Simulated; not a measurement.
# Bi2YIO4, PBE: a self-consistent calculation at fixed positions

Program: an electronic-structure code (development build), plane waves with its own PAW datasets. The cell matches entry 1526549 of the Crystallography Open Database, at 1.015 times its volume per atom. It carries a charge of +1 e.

## Input

Lengths are in Å, energies in eV and positions fractional. Keys for the starting density, mixing and convergence are left out.

```yaml
crystal:
  lattice:
    - [3.916595, 0.0, 0.0]
    - [0.0, 3.916595, 0.0]
    - [0.0, 0.0, 9.598306]
  atoms:
    - { symbol: Bi, position: [0.5, 0.5, 0.7414] }
    - { symbol: Bi, position: [0.5, 0.5, 0.2586] }
    - { symbol: "Y", position: [0.0, 0.0, 0.0] }
    - { symbol: I, position: [0.0, 0.0, 0.5] }
    - { symbol: O, position: [0.5, 0.0, 0.858] }
    - { symbol: O, position: [0.0, 0.5, 0.858] }
    - { symbol: O, position: [0.5, 0.0, 0.142] }
    - { symbol: O, position: [0.0, 0.5, 0.142] }
kpoints:
  mp_grid: { grid: [5, 5, 2], shift: [0.0, 0.0, 0.5] }
magnetization:
  spin_polarized: false
scf:
  occupations: { method: fermi_dirac }
  lower_state_search: "off"
hamiltonian:
  pseudopotentials: { kind: paw }
  xc: pbe
total_charge: 1
basis:
  ecutwfc: 420
```

## Result

- Free energy: -38438.8789 eV per cell, -4804.8599 eV per atom (its zero depends on the PAW datasets)
- Energy extrapolated to zero smearing: -38438.8142 eV per cell
- Valence electrons: 81
- k-points at the start of the run: 6
- Spin: not polarised

Electrons near each atom are the smooth valence density's integral over a sphere (radii in Å: Bi 1.40, Y 1.40, I 1.40, O 0.95). The spheres may overlap, only waves up to 11 Å⁻¹ are summed, and the values aren't ionic charges.

| Atom | Electrons |
|---|---|
| Bi 1 | 12.62 |
| Bi 2 | 12.62 |
| Y 3 | 8.84 |
| I 4 | 14.97 |
| O 5 | 5.63 |
| O 6 | 5.63 |
| O 7 | 5.63 |
| O 8 | 5.63 |

Long-wave Fourier components of the smooth valence density, as the integral over the cell of the density times exp(-iG·r), in electrons:

| h k l | d, Å | Re | Im |
|---|---|---|---|
| 0 0 1 | 9.598 | 7.24 | 0.00 |
| 0 0 2 | 4.799 | -5.43 | 0.00 |
| 0 1 0 | 3.917 | -0.55 | 0.00 |
| 1 0 0 | 3.917 | -0.55 | 0.00 |
| 0 1 1 | 3.626 | -4.17 | 0.00 |
| 0 1 -1 | 3.626 | -4.17 | 0.00 |
| 1 0 1 | 3.626 | -4.17 | 0.00 |
| 1 0 -1 | 3.626 | -4.17 | 0.00 |
| 0 0 3 | 3.199 | -19.0 | 0.00 |
| 0 1 2 | 3.034 | 31.3 | 0.00 |
| 0 1 -2 | 3.034 | 31.3 | 0.00 |
| 1 0 2 | 3.034 | 31.3 | 0.00 |
| 1 0 -2 | 3.034 | 31.3 | 0.00 |
| 1 1 0 | 2.769 | 11.4 | 0.00 |

This state isn't known to be the ground state.
